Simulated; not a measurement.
# Ba8Sc4, r2SCAN: a self-consistent calculation at fixed positions

Program: an electronic-structure code (development build), plane waves with its own PAW datasets. The cell is a known structure type with other elements put in, at an estimated volume. It was generated, and needn't be a real material.

## Input

Lengths are in Å, energies in eV and positions fractional. Keys for the starting density, mixing and convergence are left out.

```yaml
crystal:
  lattice:
    - [6.592384, 0.0, 0.0]
    - [-3.296192, 5.709176, 0.0]
    - [0.0, 0.0, 10.699926]
  atoms:
    - { symbol: Ba, position: [0.833, 0.666, 0.25] }
    - { symbol: Ba, position: [0.167, 0.833, 0.75] }
    - { symbol: Ba, position: [0.334, 0.167, 0.25] }
    - { symbol: Ba, position: [0.167, 0.334, 0.75] }
    - { symbol: Ba, position: [0.833, 0.167, 0.25] }
    - { symbol: Ba, position: [0.666, 0.833, 0.75] }
    - { symbol: Ba, position: [0.0, 0.0, 0.0] }
    - { symbol: Ba, position: [0.0, 0.0, 0.5] }
    - { symbol: Sc, position: [0.3333, 0.6667, 0.0625] }
    - { symbol: Sc, position: [0.6666, 0.3333, 0.5625] }
    - { symbol: Sc, position: [0.3333, 0.6667, 0.4375] }
    - { symbol: Sc, position: [0.6667, 0.3334, 0.9375] }
kpoints:
  mp_grid: { grid: [3, 3, 2], shift: [0.0, 0.0, 0.5] }
magnetization:
  spin_polarized: false
scf:
  occupations: { method: methfessel_paxton, width: 0.0988 }
  lower_state_search: "off"
hamiltonian:
  pseudopotentials: { kind: paw }
  xc: r2scan
basis:
  ecutwfc: 500
```

## Result

- Free energy: -56267.5187 eV per cell, -4688.9599 eV per atom (its zero depends on the PAW datasets)
- Energy extrapolated to zero smearing: -56267.5160 eV per cell
- Valence electrons: 124
- k-points at the start of the run: 6
- Spin: not polarised

Electrons near each atom are the smooth valence density's integral over a sphere (radii in Å: Ba 1.40, Sc 1.40). The spheres may overlap, only waves up to 11 Å⁻¹ are summed, and the values aren't ionic charges.

| Atom | Electrons |
|---|---|
| Ba 1 | 7.58 |
| Ba 2 | 7.58 |
| Ba 3 | 7.58 |
| Ba 4 | 7.58 |
| Ba 5 | 7.58 |
| Ba 6 | 7.58 |
| Ba 7 | 7.60 |
| Ba 8 | 7.60 |
| Sc 9 | 9.23 |
| Sc 10 | 9.23 |
| Sc 11 | 9.23 |
| Sc 12 | 9.23 |

Long-wave Fourier components of the smooth valence density, as its integral over the cell times exp(-iG·r), in electrons:

| h k l | d, Å | Re | Im |
|---|---|---|---|
| 1 0 0 | 5.709 | 3.07 | 0.00 |
| 0 1 0 | 5.709 | 3.07 | 0.00 |
| 1 -1 0 | 5.709 | 3.07 | -0.01 |
| 0 0 2 | 5.350 | -2.17 | 0.00 |
| 0 1 1 | 5.037 | 0.13 | 0.00 |
| 0 1 -1 | 5.037 | -0.14 | 0.00 |
| 1 0 1 | 5.037 | -0.13 | 0.00 |
| 1 0 -1 | 5.037 | 0.14 | 0.00 |
| 1 -1 1 | 5.037 | 0.13 | 0.00 |
| 1 -1 -1 | 5.037 | -0.13 | 0.00 |
| 0 1 2 | 3.904 | -5.63 | 0.00 |
| 0 1 -2 | 3.904 | -5.63 | 0.00 |
| 1 0 2 | 3.904 | -5.63 | 0.00 |
| 1 0 -2 | 3.904 | -5.63 | 0.00 |

This state isn't known to be the ground state.
